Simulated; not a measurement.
# SrHGeGa, r2SCAN: a self-consistent calculation at fixed positions

Program: an electronic-structure code (development build), plane waves with its own PAW datasets. The cell matches entry 4124013 of the Crystallography Open Database, at 1.039 times its volume per atom.

## Input

Lengths are in Å, energies in eV and positions fractional. Keys for the starting density, mixing and convergence are left out.

```yaml
crystal:
  lattice:
    - [4.276583, 0.0, 0.0]
    - [-2.138292, 3.703634, 0.0]
    - [0.0, 0.0, 5.033223]
  atoms:
    - { symbol: Sr, position: [0.0, 0.0, 0.0] }
    - { symbol: H, position: [0.6667, 0.3333, 0.9056] }
    - { symbol: Ge, position: [0.3333, 0.6667, 0.4402] }
    - { symbol: Ga, position: [0.6667, 0.3333, 0.5585] }
kpoints:
  mp_grid: { grid: [5, 5, 4], shift: [0.0, 0.0, 0.0] }
magnetization:
  spin_polarized: false
scf:
  occupations: { method: methfessel_paxton, width: 0.0181 }
  lower_state_search: "off"
hamiltonian:
  pseudopotentials: { kind: paw }
  xc: r2scan
basis:
  ecutwfc: 500
```

## Result

- Free energy: -11666.5306 eV per cell, -2916.6327 eV per atom (its zero depends on the PAW datasets)
- Energy extrapolated to zero smearing: -11666.5306 eV per cell
- Valence electrons: 38
- k-points at the start of the run: 33
- Spin: not polarised

Electrons near each atom are the smooth valence density's integral over a sphere (radii in Å: Sr 1.40, H 0.66, Ge 1.40, Ga 1.40). The spheres may overlap, only waves up to 11 Å⁻¹ are summed, and the values aren't ionic charges.

| Atom | Electrons |
|---|---|
| Sr 1 | 8.04 |
| H 2 | 0.68 |
| Ge 3 | 13.10 |
| Ga 4 | 12.23 |

Long-wave Fourier components of the smooth valence density, as its integral over the cell times exp(-iG·r), in electrons:

| h k l | d, Å | Re | Im |
|---|---|---|---|
| 0 0 1 | 5.033 | -13.8 | 0.06 |
| 1 0 0 | 3.704 | -5.21 | -0.01 |
| 0 1 0 | 3.704 | -5.21 | 0.01 |
| 1 -1 0 | 3.704 | -5.23 | 0.01 |
| 0 1 1 | 2.983 | 19.3 | -1.03 |
| 0 1 -1 | 2.983 | 6.71 | -0.95 |
| 1 0 1 | 2.983 | 6.71 | 0.95 |
| 1 0 -1 | 2.983 | 19.3 | 1.03 |
| 1 -1 1 | 2.983 | 19.3 | -1.03 |
| 1 -1 -1 | 2.983 | 6.71 | -0.95 |
| 0 0 2 | 2.517 | 16.2 | 0.97 |
| 1 1 0 | 2.138 | 18.1 | 0.00 |
| 1 -2 0 | 2.138 | 18.1 | 0.00 |
| 2 -1 0 | 2.138 | 18.1 | 0.00 |

This state isn't known to be the ground state.
